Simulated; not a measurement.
# AsTh, PBE: a self-consistent calculation at fixed positions

Program: an electronic-structure code (development build), plane waves with its own PAW datasets. The cell is a known structure type with other elements put in, then strained and with its atoms displaced. It was generated, and needn't be a real material.

## Input

Lengths are in Å, energies in eV and positions fractional. Keys for the starting density, mixing and convergence are left out.

```yaml
crystal:
  lattice:
    - [-0.030113, 3.19543, 3.058134]
    - [3.204275, 0.001331, 3.02669]
    - [3.115832, 3.075543, 0.089774]
  atoms:
    - { symbol: As, position: [0.01365, 0.997977, 0.993887] }
    - { symbol: Th, position: [0.487674, 0.514162, 0.50162] }
kpoints:
  mp_grid: { grid: [5, 5, 5], shift: [0.5, 0.0, 0.5] }
magnetization:
  spin_polarized: false
scf:
  occupations: { method: methfessel_paxton, width: 0.0886 }
  lower_state_search: "off"
hamiltonian:
  pseudopotentials: { kind: paw }
  xc: pbe
basis:
  ecutwfc: 420
```

## Result

- Free energy: -18092.3509 eV per cell, -9046.1754 eV per atom (its zero depends on the PAW datasets)
- Energy extrapolated to zero smearing: -18092.3509 eV per cell
- Valence electrons: 27
- k-points at the start of the run: 63
- Spin: not polarised

Electrons near each atom are the smooth valence density's integral over a sphere (radii in Å: As 1.40, Th 1.40). The spheres may overlap, only waves up to 11 Å⁻¹ are summed, and the values aren't ionic charges.

| Atom | Electrons |
|---|---|
| As 1 | 14.20 |
| Th 2 | 8.46 |

Long-wave Fourier components of the smooth valence density, as its integral over the cell times exp(-iG·r), in electrons:

| h k l | d, Å | Re | Im |
|---|---|---|---|
| 1 0 0 | 3.647 | 6.04 | -1.39 |
| 1 1 1 | 3.606 | 6.06 | -0.28 |
| 0 1 0 | 3.595 | 6.10 | 0.61 |
| 0 0 1 | 3.465 | 6.13 | 0.48 |
| 0 1 1 | 3.173 | 14.6 | 0.12 |
| 1 0 1 | 3.131 | 14.5 | -0.21 |
| 1 1 0 | 2.995 | 13.7 | -0.78 |
| 1 -1 0 | 2.272 | 9.85 | -0.50 |
| 2 1 1 | 2.209 | 9.42 | -0.85 |
| 1 2 1 | 2.200 | 9.43 | -0.35 |
| 1 1 2 | 2.187 | 9.39 | -0.02 |
| 1 0 -1 | 2.157 | 9.11 | -0.83 |
| 0 1 -1 | 2.122 | 8.93 | -0.30 |
| 0 2 1 | 1.924 | 5.92 | 0.60 |

This state isn't known to be the ground state.
